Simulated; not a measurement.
# RbZn4As3, PBE: a self-consistent calculation at fixed positions

Program: an electronic-structure code (development build), plane waves with its own PAW datasets. The cell is strained, with displaced atoms. It was generated, and needn't be a real material.

## Input

Lengths are in Å, energies in eV and positions fractional. Keys for the starting density, mixing and convergence are left out.

```yaml
crystal:
  lattice:
    - [4.116163, 0.033167, -0.013206]
    - [0.033167, 4.214895, 0.053648]
    - [-0.032782, 0.133174, 10.436402]
  atoms:
    - { symbol: Rb, position: [0.980719, 0.996369, 0.495073] }
    - { symbol: Zn, position: [0.959514, 0.530738, 0.167762] }
    - { symbol: Zn, position: [0.501462, 0.997762, 0.187962] }
    - { symbol: Zn, position: [0.001742, 0.48127, 0.848747] }
    - { symbol: Zn, position: [0.488208, 0.017888, 0.85047] }
    - { symbol: As, position: [0.531256, 0.485055, 0.284528] }
    - { symbol: As, position: [0.475913, 0.49991, 0.701929] }
    - { symbol: As, position: [0.008998, 0.993205, 0.009099] }
kpoints:
  mp_grid: { grid: [5, 4, 2], shift: [0.5, 0.0, 0.5] }
magnetization:
  spin_polarized: false
scf:
  occupations: { method: fermi_dirac }
  lower_state_search: "off"
hamiltonian:
  pseudopotentials: { kind: paw }
  xc: pbe
basis:
  ecutwfc: 420
```

## Result

- Free energy: -31113.2622 eV per cell, -3889.1578 eV per atom (its zero depends on the PAW datasets)
- Energy extrapolated to zero smearing: -31113.2487 eV per cell
- Valence electrons: 102
- k-points at the start of the run: 20
- Spin: not polarised

Electrons near each atom are the smooth valence density's integral over a sphere (radii in Å: Rb 1.40, Zn 1.40, As 1.40). The spheres may overlap, only waves up to 11 Å⁻¹ are summed, and the values aren't ionic charges.

| Atom | Electrons |
|---|---|
| Rb 1 | 7.46 |
| Zn 2 | 11.50 |
| Zn 3 | 11.39 |
| Zn 4 | 11.20 |
| Zn 5 | 11.20 |
| As 6 | 14.45 |
| As 7 | 14.09 |
| As 8 | 14.18 |

Long-wave Fourier components of the smooth valence density, as its integral over the cell times exp(-iG·r), in electrons:

| h k l | d, Å | Re | Im |
|---|---|---|---|
| 0 0 1 | 10.434 | 22.4 | -3.35 |
| 0 0 2 | 5.217 | -22.3 | 0.52 |
| 0 1 0 | 4.213 | -6.22 | -0.73 |
| 1 0 0 | 4.116 | -6.39 | 2.27 |
| 0 1 1 | 3.942 | 13.8 | -1.04 |
| 0 1 -1 | 3.873 | 8.87 | 1.62 |
| 1 0 -1 | 3.837 | 6.25 | -0.78 |
| 1 0 1 | 3.820 | 19.6 | -0.33 |
| 0 0 3 | 3.478 | -13.2 | 8.77 |
| 0 1 2 | 3.320 | 36.2 | 3.10 |
| 1 0 -2 | 3.242 | 34.0 | -1.04 |
| 0 1 -2 | 3.238 | 27.8 | -0.76 |
| 1 0 2 | 3.221 | 35.4 | -2.12 |
| 1 1 0 | 2.968 | 0.64 | -0.20 |

This state isn't known to be the ground state.
